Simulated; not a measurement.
# S16Pb2Mo12, a composed functional: a self-consistent calculation at fixed positions

Program: an electronic-structure code (development build), plane waves with its own PAW datasets. The cell is a slab in vacuum. It was generated, and needn't be a real material.

## Input

Lengths are in Å, energies in eV and positions fractional. Keys for the starting density, mixing and convergence are left out.

```yaml
crystal:
  lattice:
    - [6.375131, 0.0, 0.0]
    - [-0.207021, -6.538337, 0.0]
    - [0.0, 0.0, 21.811384]
  atoms:
    - { symbol: S, position: [0.202387, 0.273225, 0.223427] }
    - { symbol: S, position: [0.156598, 0.318102, 0.515815] }
    - { symbol: S, position: [0.747996, 0.776656, 0.078674] }
    - { symbol: S, position: [0.686588, 0.792905, 0.379017] }
    - { symbol: S, position: [0.352846, 0.75292, 0.186102] }
    - { symbol: S, position: [0.266138, 0.770221, 0.488898] }
    - { symbol: S, position: [0.706556, 0.151164, 0.272923] }
    - { symbol: S, position: [0.651763, 0.165449, 0.565962] }
    - { symbol: S, position: [0.099599, 0.392111, 0.073237] }
    - { symbol: S, position: [0.067032, 0.430189, 0.365115] }
    - { symbol: S, position: [0.595456, 0.266532, 0.109266] }
    - { symbol: S, position: [0.552949, 0.29498, 0.405734] }
    - { symbol: S, position: [0.259134, 0.856787, 0.032801] }
    - { symbol: S, position: [0.189037, 0.904891, 0.328403] }
    - { symbol: S, position: [0.856749, 0.644472, 0.223884] }
    - { symbol: S, position: [0.794616, 0.671249, 0.522462] }
    - { symbol: Pb, position: [0.981325, 0.024386, 0.152963] }
    - { symbol: Pb, position: [0.938881, 0.064987, 0.448755] }
    - { symbol: Mo, position: [0.179768, 0.600164, 0.274496] }
    - { symbol: Mo, position: [0.125022, 0.614874, 0.570667] }
    - { symbol: Mo, position: [0.522332, 0.419811, 0.219163] }
    - { symbol: Mo, position: [0.467777, 0.465676, 0.518778] }
    - { symbol: Mo, position: [0.40247, 0.244556, 0.021277] }
    - { symbol: Mo, position: [0.356497, 0.256391, 0.322052] }
    - { symbol: Mo, position: [0.759905, 0.459286, 0.026728] }
    - { symbol: Mo, position: [0.718769, 0.457555, 0.324119] }
    - { symbol: Mo, position: [0.41977, 0.608757, 0.08511] }
    - { symbol: Mo, position: [0.366851, 0.611469, 0.380842] }
    - { symbol: Mo, position: [0.537394, 0.803253, 0.278393] }
    - { symbol: Mo, position: [0.498055, 0.843926, 0.576196] }
kpoints:
  mp_grid: { grid: [3, 3, 1], shift: [0.5, 0.5, 0.0] }
magnetization:
  spin_polarized: false
scf:
  occupations: { method: fermi_dirac, width: 0.0927 }
  lower_state_search: "off"
hamiltonian:
  pseudopotentials: { kind: paw }
  xc: { exchange: r2scan, correlation: pbesol }
basis:
  ecutwfc: 500
```

## Result

- Free energy: -98111.9714 eV per cell, -3270.3990 eV per atom (its zero depends on the PAW datasets)
- Energy extrapolated to zero smearing: -98111.6938 eV per cell
- Valence electrons: 292
- k-points at the start of the run: 5
- Spin: not polarised

Electrons near each atom are the smooth valence density's integral over a sphere (radii in Å: S 1.32, Pb 1.40, Mo 1.40). The spheres may overlap, only waves up to 11 Å⁻¹ are summed, and the values aren't ionic charges.

| Atom | Electrons |
|---|---|
| S 1 | 5.80 |
| S 2 | 5.73 |
| S 3 | 5.49 |
| S 4 | 5.62 |
| S 5 | 5.67 |
| S 6 | 5.66 |
| S 7 | 5.66 |
| S 8 | 5.41 |
| S 9 | 5.49 |
| S 10 | 5.87 |
| S 11 | 5.59 |
| S 12 | 5.76 |
| S 13 | 5.39 |
| S 14 | 5.61 |
| S 15 | 5.54 |
| S 16 | 5.50 |
| Pb 17 | 11.86 |
| Pb 18 | 11.85 |
| Mo 19 | 13.23 |
| Mo 20 | 12.85 |
| Mo 21 | 12.99 |
| Mo 22 | 12.78 |
| Mo 23 | 12.60 |
| Mo 24 | 13.19 |
| Mo 25 | 12.63 |
| Mo 26 | 13.13 |
| Mo 27 | 12.83 |
| Mo 28 | 13.11 |
| Mo 29 | 12.92 |
| Mo 30 | 12.54 |

Long-wave Fourier components of the smooth valence density, as its integral over the cell times exp(-iG·r), in electrons:

| h k l | d, Å | Re | Im |
|---|---|---|---|
| 0 0 1 | 21.811 | -43.4 | -135 |
| 0 0 2 | 10.906 | 25.8 | -18.3 |
| 0 0 3 | 7.271 | 17.2 | 13.3 |
| 0 1 0 | 6.538 | -53.3 | 8.71 |
| 1 0 0 | 6.372 | -48.7 | -19.9 |
| 0 1 1 | 6.263 | 0.76 | 8.78 |
| 0 1 -1 | 6.263 | 6.81 | -44.2 |
| 1 0 1 | 6.116 | -4.78 | 30.7 |
| 1 0 -1 | 6.116 | 9.89 | -11.5 |
| 0 1 2 | 5.608 | 7.10 | -6.45 |
| 0 1 -2 | 5.608 | -15.2 | -1.06 |
| 1 0 2 | 5.502 | -0.88 | 0.89 |
| 1 0 -2 | 5.502 | -1.27 | -1.89 |
| 0 0 4 | 5.453 | 25.1 | -74.4 |

This state isn't known to be the ground state.
